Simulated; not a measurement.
# NiPt3, PBE: a self-consistent calculation at fixed positions

Program: an electronic-structure code (development build), plane waves with its own PAW datasets. The cell is a known structure type with other elements put in, then strained and with its atoms displaced. It was generated, and needn't be a real material.

## Input

Lengths are in Å, energies in eV and positions fractional. Keys for the starting density, mixing and convergence are left out.

```yaml
crystal:
  lattice:
    - [3.815901, 0.031917, 0.011076]
    - [0.031917, 3.842549, -0.015788]
    - [0.011076, -0.015788, 3.820393]
  atoms:
    - { symbol: Ni, position: [0.013263, 0.992163, 0.095988] }
    - { symbol: Pt, position: [0.040261, 0.530132, 0.491811] }
    - { symbol: Pt, position: [0.45552, 0.025135, 0.529747] }
    - { symbol: Pt, position: [0.463501, 0.47601, 0.925986] }
kpoints:
  mp_grid: { grid: [5, 5, 5], shift: [0.0, 0.0, 0.5] }
magnetization:
  spin_polarized: false
scf:
  occupations: { method: fermi_dirac, width: 0.0485 }
  lower_state_search: "off"
hamiltonian:
  pseudopotentials: { kind: paw }
  xc: pbe
basis:
  ecutwfc: 420
```

## Result

- Free energy: -43405.9667 eV per cell, -10851.4917 eV per atom (its zero depends on the PAW datasets)
- Energy extrapolated to zero smearing: -43405.9395 eV per cell
- Valence electrons: 72
- k-points at the start of the run: 63
- Spin: not polarised

Electrons near each atom are the smooth valence density's integral over a sphere (radii in Å: Ni 1.38, Pt 1.40). The spheres may overlap, only waves up to 11 Å⁻¹ are summed, and the values aren't ionic charges.

| Atom | Electrons |
|---|---|
| Ni 1 | 17.97 |
| Pt 2 | 17.46 |
| Pt 3 | 17.48 |
| Pt 4 | 17.48 |

Long-wave Fourier components of the smooth valence density, as its integral over the cell times exp(-iG·r), in electrons:

| h k l | d, Å | Re | Im |
|---|---|---|---|
| 0 1 0 | 3.842 | 2.19 | -0.82 |
| 0 0 1 | 3.820 | -1.78 | -0.94 |
| 1 0 0 | 3.816 | 2.39 | -11.0 |
| 1 1 0 | 2.730 | 3.41 | 6.25 |
| 0 1 -1 | 2.720 | 0.66 | 8.30 |
| 1 0 1 | 2.708 | 2.62 | -11.6 |
| 0 1 1 | 2.698 | 3.48 | -10.5 |
| 1 0 -1 | 2.692 | 1.13 | 15.9 |
| 1 -1 0 | 2.685 | 3.95 | -4.43 |
| 1 1 -1 | 2.223 | 30.9 | 4.19 |
| 1 1 1 | 2.220 | 28.6 | -4.49 |
| 1 -1 1 | 2.207 | 29.5 | -1.97 |
| 1 -1 -1 | 2.187 | 30.1 | 5.77 |
| 0 2 0 | 1.921 | 26.9 | -1.29 |

This state isn't known to be the ground state.
